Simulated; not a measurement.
# Fe4P2O9, PBE: a self-consistent calculation at fixed positions

Program: an electronic-structure code (development build), plane waves with its own PAW datasets. The cell is a crystal's, with a point defect. It was generated, and needn't be a real material. It carries a charge of -2 e.

## Input

Lengths are in Å, energies in eV and positions fractional. Keys for the starting density, mixing and convergence are left out.

```yaml
crystal:
  lattice:
    - [-0.003788, 5.393344, 0.083114]
    - [5.401634, -0.003788, 0.010924]
    - [2.686174, 2.597779, -6.335777]
  atoms:
    - { symbol: Fe, position: [0.534624, 0.483601, 0.997699] }
    - { symbol: Fe, position: [0.499024, 0.99279, 0.513529] }
    - { symbol: Fe, position: [0.977072, 0.46612, 0.01872] }
    - { symbol: Fe, position: [0.508316, 0.472195, 0.516187] }
    - { symbol: P, position: [0.921994, 0.111078, 0.737634] }
    - { symbol: P, position: [0.104909, 0.862031, 0.272308] }
    - { symbol: O, position: [0.266537, 0.797098, 0.394422] }
    - { symbol: O, position: [0.777644, 0.775184, 0.889776] }
    - { symbol: O, position: [0.780221, 0.801654, 0.406271] }
    - { symbol: O, position: [0.783629, 0.265094, 0.890581] }
    - { symbol: O, position: [0.67199, 0.183635, 0.639275] }
    - { symbol: O, position: [0.194754, 0.73865, 0.133487] }
    - { symbol: O, position: [0.195824, 0.219506, 0.607035] }
    - { symbol: O, position: [0.636783, 0.378435, 0.254479] }
    - { symbol: O, position: [0.34734, 0.641123, 0.77797] }
kpoints:
  mp_grid: { grid: [4, 4, 3], shift: [0.0, 0.5, 0.0] }
magnetization:
  spin_polarized: false
scf:
  occupations: { method: fermi_dirac }
  lower_state_search: "off"
hamiltonian:
  pseudopotentials: { kind: paw }
  xc: pbe
total_charge: -2
basis:
  ecutwfc: 420
```

## Result

- Free energy: -24513.6646 eV per cell, -1634.2443 eV per atom (its zero depends on the PAW datasets)
- Energy extrapolated to zero smearing: -24513.4147 eV per cell
- Valence electrons: 130
- k-points at the start of the run: 24
- Spin: not polarised

Electrons near each atom are the smooth valence density's integral over a sphere (radii in Å: Fe 1.40, P 1.39, O 0.95). The spheres may overlap, only waves up to 11 Å⁻¹ are summed, and the values aren't ionic charges.

| Atom | Electrons |
|---|---|
| Fe 1 | 16.23 |
| Fe 2 | 15.98 |
| Fe 3 | 15.73 |
| Fe 4 | 16.18 |
| P 5 | 8.38 |
| P 6 | 9.62 |
| O 7 | 6.04 |
| O 8 | 5.79 |
| O 9 | 5.84 |
| O 10 | 5.85 |
| O 11 | 5.81 |
| O 12 | 6.07 |
| O 13 | 6.04 |
| O 14 | 5.64 |
| O 15 | 5.58 |

Long-wave Fourier components of the smooth valence density, as the integral over the cell of the density times exp(-iG·r), in electrons:

| h k l | d, Å | Re | Im |
|---|---|---|---|
| 0 0 1 | 6.380 | -4.55 | 5.25 |
| 1 0 0 | 5.022 | -25.3 | 9.93 |
| 0 1 0 | 4.982 | -23.5 | 0.16 |
| 0 1 1 | 4.967 | -19.8 | 3.46 |
| 1 0 1 | 4.913 | 23.0 | 4.19 |
| 1 -1 0 | 3.819 | -6.35 | -6.69 |
| 1 1 1 | 3.813 | 5.10 | -8.90 |
| 1 0 -1 | 3.390 | 30.6 | 12.2 |
| 0 1 -1 | 3.349 | -39.4 | -1.77 |
| 0 1 2 | 3.335 | -33.9 | -1.43 |
| 1 1 0 | 3.309 | 17.3 | -1.08 |
| 1 -1 -1 | 3.304 | 9.73 | -4.49 |
| 1 0 2 | 3.291 | -31.4 | 7.79 |
| 1 -1 1 | 3.250 | -18.1 | 3.83 |

This state isn't known to be the ground state. Spin polarisation was switched off, and a magnetic state may lie much lower.
